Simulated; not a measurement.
# Tb3In3Rh3, PBE: a self-consistent calculation at fixed positions

Program: an electronic-structure code (development build), plane waves with its own PAW datasets. The cell is strained, with displaced atoms. It was generated, and needn't be a real material.

## Input

Lengths are in Å, energies in eV and positions fractional. Keys for the starting density, mixing and convergence are left out.

```yaml
crystal:
  lattice:
    - [3.849157, 6.604453, 0.09466]
    - [-3.744166, 6.543837, 0.048001]
    - [0.024352, 0.042989, 3.89526]
  atoms:
    - { symbol: Tb, position: [0.622891, 0.361732, 0.458415], spin: 6.0 }
    - { symbol: Tb, position: [0.405234, 0.011827, 0.580328], spin: -6.0 }
    - { symbol: Tb, position: [0.972802, 0.618234, 0.507667], spin: 6.0 }
    - { symbol: In, position: [0.260099, 0.720535, 0.027622], spin: 0.0 }
    - { symbol: In, position: [0.763219, 0.002546, 0.034489], spin: 0.0 }
    - { symbol: In, position: [0.998889, 0.275333, 0.038807], spin: 0.0 }
    - { symbol: Rh, position: [0.999455, 0.985671, 0.504153], spin: -1.0 }
    - { symbol: Rh, position: [0.320277, 0.360796, 0.981571], spin: 1.0 }
    - { symbol: Rh, position: [0.656513, 0.717022, 0.961732], spin: -1.0 }
kpoints:
  mp_grid: { grid: [3, 3, 5], shift: [0.5, 0.0, 0.5] }
magnetization:
  spin_polarized: true
scf:
  occupations: { method: cold, width: 0.085 }
hamiltonian:
  pseudopotentials: { kind: paw }
  xc: pbe
basis:
  ecutwfc: 420
```

## Result

- Free energy: -65838.2740 eV per cell, -7315.3638 eV per atom (its zero depends on the PAW datasets)
- Energy extrapolated to zero smearing: -65838.2764 eV per cell
- Valence electrons: 147
- k-points at the start of the run: 23
- Spin: collinear
- Total spin moment of the cell: about 6.0 μB

Electrons near each atom are the smooth valence density's integral over a sphere (radii in Å: Tb 1.40, In 1.40, Rh 1.40). The spheres may overlap, only waves up to 11 Å⁻¹ are summed, and the values aren't ionic charges. The spin moments are the program's own, from other spheres that don't overlap.

| Atom | Electrons | Spin moment, μB |
|---|---|---|
| Tb 1 | 16.80 | 5.86 |
| Tb 2 | 16.83 | -5.83 |
| Tb 3 | 16.85 | 5.87 |
| In 4 | 11.63 | -0.01 |
| In 5 | 11.78 | 0.00 |
| In 6 | 11.58 | 0.00 |
| Rh 7 | 16.40 | 0.02 |
| Rh 8 | 16.30 | -0.01 |
| Rh 9 | 16.33 | -0.03 |

Long-wave Fourier components of the smooth valence density, as the integral over the cell of the density times exp(-iG·r), in electrons:

| h k l | d, Å | Re | Im |
|---|---|---|---|
| 1 0 0 | 6.620 | 2.58 | 4.17 |
| 1 1 0 | 6.572 | -3.15 | 8.27 |
| 0 1 0 | 6.530 | 3.34 | 1.70 |
| 0 0 1 | 3.894 | 0.50 | 2.87 |
| 2 1 0 | 3.821 | 11.1 | 8.25 |
| 1 -1 0 | 3.796 | 7.28 | -5.46 |
| 1 2 0 | 3.769 | 8.65 | -17.4 |
| 1 0 1 | 3.389 | -4.74 | -11.6 |
| 1 1 1 | 3.383 | -5.27 | -12.6 |
| 0 1 1 | 3.345 | -14.9 | 7.94 |
| 0 1 -1 | 3.344 | -5.35 | -2.60 |
| 1 0 -1 | 3.325 | -14.2 | 0.50 |
| 1 1 -1 | 3.319 | -12.6 | 12.4 |
| 2 0 0 | 3.310 | 8.27 | 4.16 |

This state isn't known to be the ground state. An open f shell has many self-consistent states, and a run often ends in a higher one.
